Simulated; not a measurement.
# SiFe2O4, PBE with spin-orbit coupling: a self-consistent calculation at fixed positions

Program: an electronic-structure code (development build), plane waves with its own PAW datasets. The cell is a known structure type with other elements put in, at an estimated volume. It was generated, and needn't be a real material.

## Input

Lengths are in Å, energies in eV and positions fractional. Keys for the starting density, mixing and convergence are left out.

```yaml
crystal:
  lattice:
    - [0.0, 3.35509995, 0.0]
    - [3.35509995, 0.0, 0.0]
    - [1.67754998, 1.67754998, -4.99441539]
  atoms:
    - { symbol: Si, position: [0.0, 0.0, 0.0] }
    - { symbol: Fe, position: [0.374, 0.374, 0.252], spin: 4, spin_axis: [0.3034, 0.3034, -0.90327] }
    - { symbol: Fe, position: [0.626, 0.626, 0.748], spin: -4, spin_axis: [0.3034, 0.3034, -0.90327] }
    - { symbol: O, position: [0.5, 0.0, 0.0] }
    - { symbol: O, position: [0.0, 0.5, 0.0] }
    - { symbol: O, position: [0.1647, 0.1647, 0.6706] }
    - { symbol: O, position: [0.8353, 0.8353, 0.3294] }
kpoints:
  mp_grid: { grid: [6, 6, 4], shift: [0.0, 0.0, 0.5] }
magnetization:
  noncollinear: true
  spin_orbit: true
scf:
  occupations: { method: fermi_dirac }
hamiltonian:
  pseudopotentials: { kind: paw_fr }
  xc: pbe
basis:
  ecutwfc: 420
```

## Result

- Free energy: -11863.2681 eV per cell, -1694.7526 eV per atom (its zero depends on the PAW datasets)
- Energy extrapolated to zero smearing: -11863.2051 eV per cell
- Valence electrons: 60
- k-points at the start of the run: 72
- Spin: spinor wavefunctions
- Total spin moment of the cell: about (0.0, 0.0, 0.0) μB

Electrons near each atom are the smooth valence density's integral over a sphere (radii in Å: Si 1.40, Fe 1.40, O 0.95). The spheres may overlap, only waves up to 11 Å⁻¹ are summed, and the values aren't ionic charges. The spin moments are the program's own, under a smooth weight round each atom that overlaps its neighbours', so an atom can show some of a neighbour's spin and they needn't add up to the total.

| Atom | Electrons | Spin moment (x, y, z), μB |
|---|---|---|
| Si 1 | 9.08 | 0.00, 0.00, 0.00 |
| Fe 2 | 15.79 | 0.21, 0.21, -3.13 |
| Fe 3 | 15.79 | -0.21, -0.21, 3.13 |
| O 4 | 6.12 | 0.00, 0.00, 0.00 |
| O 5 | 6.12 | 0.00, 0.00, 0.00 |
| O 6 | 5.86 | -0.01, -0.01, 0.07 |
| O 7 | 5.86 | 0.01, 0.01, -0.07 |

Long-wave Fourier components of the smooth valence density, as the integral over the cell of the density times exp(-iG·r), in electrons:

| h k l | d, Å | Re | Im |
|---|---|---|---|
| 0 0 1 | 4.994 | 7.58 | 0.00 |
| 0 1 1 | 3.180 | -10.5 | 0.00 |
| 1 0 1 | 3.180 | -10.5 | 0.00 |
| 0 1 0 | 3.180 | -10.5 | 0.00 |
| 1 0 0 | 3.180 | -10.5 | 0.00 |
| 0 0 2 | 2.497 | -16.3 | 0.00 |
| 1 1 1 | 2.372 | 20.0 | 0.00 |
| 1 -1 0 | 2.372 | 20.0 | 0.00 |
| 0 1 2 | 2.363 | 6.91 | 0.00 |
| 1 0 2 | 2.363 | 6.91 | 0.00 |
| 0 1 -1 | 2.363 | 6.91 | 0.00 |
| 1 0 -1 | 2.363 | 6.91 | 0.00 |
| 1 1 2 | 2.143 | -9.89 | 0.00 |
| 1 -1 1 | 2.143 | -9.89 | 0.00 |

A later search on this cell and these settings reached a state 3.1 meV per atom lower, so the state above isn't the ground state.
